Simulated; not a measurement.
# LuZn, r2SCAN: a self-consistent calculation at fixed positions

Program: an electronic-structure code (development build), plane waves with its own PAW datasets. The cell is a known structure type with other elements put in, at an estimated volume. It was generated, and needn't be a real material.

## Input

Lengths are in Å, energies in eV and positions fractional. Keys for the starting density, mixing and convergence are left out.

```yaml
crystal:
  lattice:
    - [3.680421, 0.0, 0.0]
    - [0.0, 3.680421, 0.0]
    - [0.0, 0.0, 3.680421]
  atoms:
    - { symbol: Lu, position: [0.5, 0.5, 0.5] }
    - { symbol: Zn, position: [0.0, 0.0, 0.0] }
kpoints:
  mp_grid: { grid: [5, 5, 5], shift: [0.0, 0.0, 0.0] }
magnetization:
  spin_polarized: false
scf:
  occupations: { method: fermi_dirac }
  lower_state_search: "off"
hamiltonian:
  pseudopotentials: { kind: paw }
  xc: r2scan
basis:
  ecutwfc: 500
```

## Result

- Free energy: -18069.8503 eV per cell, -9034.9251 eV per atom (its zero depends on the PAW datasets)
- Energy extrapolated to zero smearing: -18069.8251 eV per cell
- Valence electrons: 37
- k-points at the start of the run: 10
- Spin: not polarised

Electrons near each atom are the smooth valence density's integral over a sphere (radii in Å: Lu 1.40, Zn 1.40). The spheres may overlap, only waves up to 11 Å⁻¹ are summed, and the values aren't ionic charges.

| Atom | Electrons |
|---|---|
| Lu 1 | 22.66 |
| Zn 2 | 11.14 |

Long-wave Fourier components of the smooth valence density, as its integral over the cell times exp(-iG·r), in electrons:

| h k l | d, Å | Re | Im |
|---|---|---|---|
| 0 0 1 | 3.680 | -9.60 | 0.00 |
| 0 1 0 | 3.680 | -9.60 | 0.00 |
| 1 0 0 | 3.680 | -9.60 | 0.00 |
| 0 1 1 | 2.603 | 23.4 | 0.00 |
| 0 1 -1 | 2.603 | 23.4 | 0.00 |
| 1 0 1 | 2.603 | 23.4 | 0.00 |
| 1 0 -1 | 2.603 | 23.4 | 0.00 |
| 1 1 0 | 2.603 | 23.4 | 0.00 |
| 1 -1 0 | 2.603 | 23.4 | 0.00 |
| 1 1 1 | 2.125 | -6.77 | 0.00 |
| 1 1 -1 | 2.125 | -6.77 | 0.00 |
| 1 -1 1 | 2.125 | -6.77 | 0.00 |
| 1 -1 -1 | 2.125 | -6.77 | 0.00 |
| 0 0 2 | 1.840 | 17.5 | 0.00 |

This state isn't known to be the ground state.
